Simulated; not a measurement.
# Ge4Li4Al4, PBE: a self-consistent calculation at fixed positions

Program: an electronic-structure code (development build), plane waves with its own PAW datasets. The cell is strained, with displaced atoms. It was generated, and needn't be a real material.

## Input

Lengths are in Å, energies in eV and positions fractional. Keys for the starting density, mixing and convergence are left out.

```yaml
crystal:
  lattice:
    - [-3.012484, 0.01018, 3.000406]
    - [3.010657, -5.984518, 2.978219]
    - [2.993517, 5.987737, 3.001798]
  atoms:
    - { symbol: Ge, position: [0.031382, 0.292584, 0.802613] }
    - { symbol: Ge, position: [0.965368, 0.742164, 0.265188] }
    - { symbol: Ge, position: [0.397807, 0.251484, 0.244408] }
    - { symbol: Ge, position: [0.485055, 0.735274, 0.729148] }
    - { symbol: Li, position: [0.929471, 0.36064, 0.081317] }
    - { symbol: Li, position: [0.03534, 0.896838, 0.655679] }
    - { symbol: Li, position: [0.494582, 0.328167, 0.583903] }
    - { symbol: Li, position: [0.475876, 0.85947, 0.126615] }
    - { symbol: Al, position: [0.022757, 0.146683, 0.384296] }
    - { symbol: Al, position: [0.964242, 0.626687, 0.866265] }
    - { symbol: Al, position: [0.486724, 0.128015, 0.88776] }
    - { symbol: Al, position: [0.504377, 0.651257, 0.402613] }
kpoints:
  mp_grid: { grid: [4, 3, 3], shift: [0.0, 0.5, 0.0] }
magnetization:
  spin_polarized: false
scf:
  occupations: { method: fermi_dirac }
  lower_state_search: "off"
hamiltonian:
  pseudopotentials: { kind: paw }
  xc: pbe
basis:
  ecutwfc: 420
```

## Result

- Free energy: -20149.0706 eV per cell, -1679.0892 eV per atom (its zero depends on the PAW datasets)
- Energy extrapolated to zero smearing: -20149.0526 eV per cell
- Valence electrons: 80
- k-points at the start of the run: 19
- Spin: not polarised

Electrons near each atom are the smooth valence density's integral over a sphere (radii in Å: Ge 1.40, Li 1.40, Al 1.40). The spheres may overlap, only waves up to 11 Å⁻¹ are summed, and the values aren't ionic charges.

| Atom | Electrons |
|---|---|
| Ge 1 | 13.27 |
| Ge 2 | 13.10 |
| Ge 3 | 13.28 |
| Ge 4 | 13.24 |
| Li 5 | 3.37 |
| Li 6 | 2.86 |
| Li 7 | 2.90 |
| Li 8 | 2.79 |
| Al 9 | 2.13 |
| Al 10 | 2.10 |
| Al 11 | 2.08 |
| Al 12 | 2.19 |

Long-wave Fourier components of the smooth valence density, as the integral over the cell of the density times exp(-iG·r), in electrons:

| h k l | d, Å | Re | Im |
|---|---|---|---|
| 0 0 1 | 6.919 | 1.81 | -0.14 |
| 0 1 0 | 6.914 | -4.49 | -0.33 |
| 0 1 -1 | 5.986 | -0.15 | -3.64 |
| 1 0 0 | 4.252 | 1.58 | -7.67 |
| 0 1 1 | 4.237 | -1.87 | -8.93 |
| 1 -1 0 | 3.632 | 6.65 | 1.13 |
| 1 0 -1 | 3.623 | 5.09 | 1.32 |
| 1 0 1 | 3.622 | 3.71 | -1.27 |
| 1 1 0 | 3.612 | -11.3 | -2.64 |
| 0 1 -2 | 3.611 | -4.18 | -1.82 |
| 0 2 -1 | 3.609 | 3.45 | 0.02 |
| 1 -1 1 | 3.474 | -39.9 | -1.85 |
| 0 0 2 | 3.460 | -37.5 | 0.90 |
| 1 1 -1 | 3.458 | -38.7 | -13.5 |

This state isn't known to be the ground state.
